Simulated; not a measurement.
# Pt2O4, PBE: a self-consistent calculation at fixed positions

Program: an electronic-structure code (development build), plane waves with its own PAW datasets. The cell matches entry 1008935 of the Crystallography Open Database, at 1.000 times its volume per atom.

## Input

Lengths are in Å, energies in eV and positions fractional. Keys for the starting density, mixing and convergence are left out.

```yaml
crystal:
  lattice:
    - [4.486231, 0.0, 0.0]
    - [0.0, 4.537234, 0.0]
    - [0.0, 0.0, 3.138162]
  atoms:
    - { symbol: Pt, position: [0.0, 0.0, 0.0] }
    - { symbol: Pt, position: [0.5, 0.5, 0.5] }
    - { symbol: O, position: [0.29, 0.31, 0.0] }
    - { symbol: O, position: [0.71, 0.69, 0.0] }
    - { symbol: O, position: [0.79, 0.19, 0.5] }
    - { symbol: O, position: [0.21, 0.81, 0.5] }
kpoints:
  mp_grid: { grid: [4, 4, 6], shift: [0.0, 0.0, 0.0] }
magnetization:
  spin_polarized: false
scf:
  occupations: { method: fermi_dirac }
  lower_state_search: "off"
hamiltonian:
  pseudopotentials: { kind: paw }
  xc: pbe
basis:
  ecutwfc: 420
```

## Result

- Free energy: -27308.2444 eV per cell, -4551.3741 eV per atom (its zero depends on the PAW datasets)
- Energy extrapolated to zero smearing: -27308.2045 eV per cell
- Valence electrons: 60
- k-points at the start of the run: 36
- Spin: not polarised

Electrons near each atom are the smooth valence density's integral over a sphere (radii in Å: Pt 1.40, O 0.95). The spheres may overlap, only waves up to 11 Å⁻¹ are summed, and the values aren't ionic charges.

| Atom | Electrons |
|---|---|
| Pt 1 | 17.64 |
| Pt 2 | 17.64 |
| O 3 | 5.76 |
| O 4 | 5.76 |
| O 5 | 5.76 |
| O 6 | 5.76 |

Long-wave Fourier components of the smooth valence density, as its integral over the cell times exp(-iG·r), in electrons:

| h k l | d, Å | Re | Im |
|---|---|---|---|
| 1 1 0 | 3.190 | 23.9 | 0.00 |
| 1 -1 0 | 3.190 | 23.9 | 0.00 |
| 0 1 1 | 2.581 | 12.5 | 0.00 |
| 0 1 -1 | 2.581 | 12.5 | 0.00 |
| 1 0 1 | 2.571 | 14.4 | 0.00 |
| 1 0 -1 | 2.571 | 14.4 | 0.00 |
| 0 2 0 | 2.269 | 5.55 | 0.00 |
| 2 0 0 | 2.243 | 3.36 | 0.00 |
| 1 1 1 | 2.237 | -12.4 | 0.00 |
| 1 1 -1 | 2.237 | -12.4 | 0.00 |
| 1 -1 1 | 2.237 | 12.4 | 0.00 |
| 1 -1 -1 | 2.237 | 12.4 | 0.00 |
| 1 2 0 | 2.025 | 8.09 | 0.00 |
| 1 -2 0 | 2.025 | -8.09 | 0.00 |

This state isn't known to be the ground state.
